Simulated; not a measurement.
# B2YRh3, r2SCAN with spin-orbit coupling: a self-consistent calculation at fixed positions

Program: an electronic-structure code (development build), plane waves with its own PAW datasets. The cell is a known structure type with other elements put in, at an estimated volume. It was generated, and needn't be a real material.

## Input

Lengths are in Å, energies in eV and positions fractional. Keys for the starting density, mixing and convergence are left out.

```yaml
crystal:
  lattice:
    - [5.366365, 0.0, 0.0]
    - [-2.683182, 4.647413, 0.0]
    - [0.0, 0.0, 3.090899]
  atoms:
    - { symbol: B, position: [0.3333, 0.6667, 0.0] }
    - { symbol: B, position: [0.6666, 0.3333, 0.0] }
    - { symbol: "Y", position: [0.0, 0.0, 0.0] }
    - { symbol: Rh, position: [0.5, 0.0, 0.5] }
    - { symbol: Rh, position: [0.5, 0.5, 0.5] }
    - { symbol: Rh, position: [0.0, 0.5, 0.5] }
kpoints:
  mp_grid: { grid: [4, 4, 6], shift: [0.0, 0.0, 0.5] }
magnetization:
  noncollinear: true
  spin_orbit: true
scf:
  occupations: { method: gaussian, width: 0.0213 }
hamiltonian:
  pseudopotentials: { kind: paw_fr }
  xc: r2scan
basis:
  ecutwfc: 500
```

## Result

- Free energy: -23397.9796 eV per cell, -3899.6633 eV per atom (its zero depends on the PAW datasets)
- Energy extrapolated to zero smearing: -23397.9790 eV per cell
- Valence electrons: 68
- k-points at the start of the run: 21
- Spin: spinor wavefunctions, with every site's spin moment under 0.01 μB

Electrons near each atom are the smooth valence density's integral over a sphere (radii in Å: B 1.15, Y 1.40, Rh 1.40). The spheres may overlap, only waves up to 11 Å⁻¹ are summed, and the values aren't ionic charges.

| Atom | Electrons |
|---|---|
| B 1 | 3.07 |
| B 2 | 3.07 |
| Y 3 | 8.93 |
| Rh 4 | 16.75 |
| Rh 5 | 16.74 |
| Rh 6 | 16.74 |

Long-wave Fourier components of the smooth valence density, as its integral over the cell times exp(-iG·r), in electrons:

| h k l | d, Å | Re | Im |
|---|---|---|---|
| 0 1 0 | 4.647 | -8.30 | 0.00 |
| 1 0 0 | 4.647 | -8.31 | 0.00 |
| 1 -1 0 | 4.647 | -8.31 | 0.00 |
| 0 0 1 | 3.091 | -24.7 | 0.00 |
| 1 1 0 | 2.683 | -3.10 | 0.00 |
| 1 -2 0 | 2.683 | -3.10 | 0.00 |
| 2 -1 0 | 2.683 | -3.10 | 0.00 |
| 0 1 1 | 2.574 | 12.5 | 0.00 |
| 0 1 -1 | 2.574 | 12.5 | 0.00 |
| 1 0 1 | 2.574 | 12.5 | 0.00 |
| 1 0 -1 | 2.574 | 12.5 | 0.00 |
| 1 -1 1 | 2.574 | 12.5 | 0.00 |
| 1 -1 -1 | 2.574 | 12.5 | 0.00 |
| 0 2 0 | 2.324 | 27.4 | 0.00 |

This state isn't known to be the ground state.
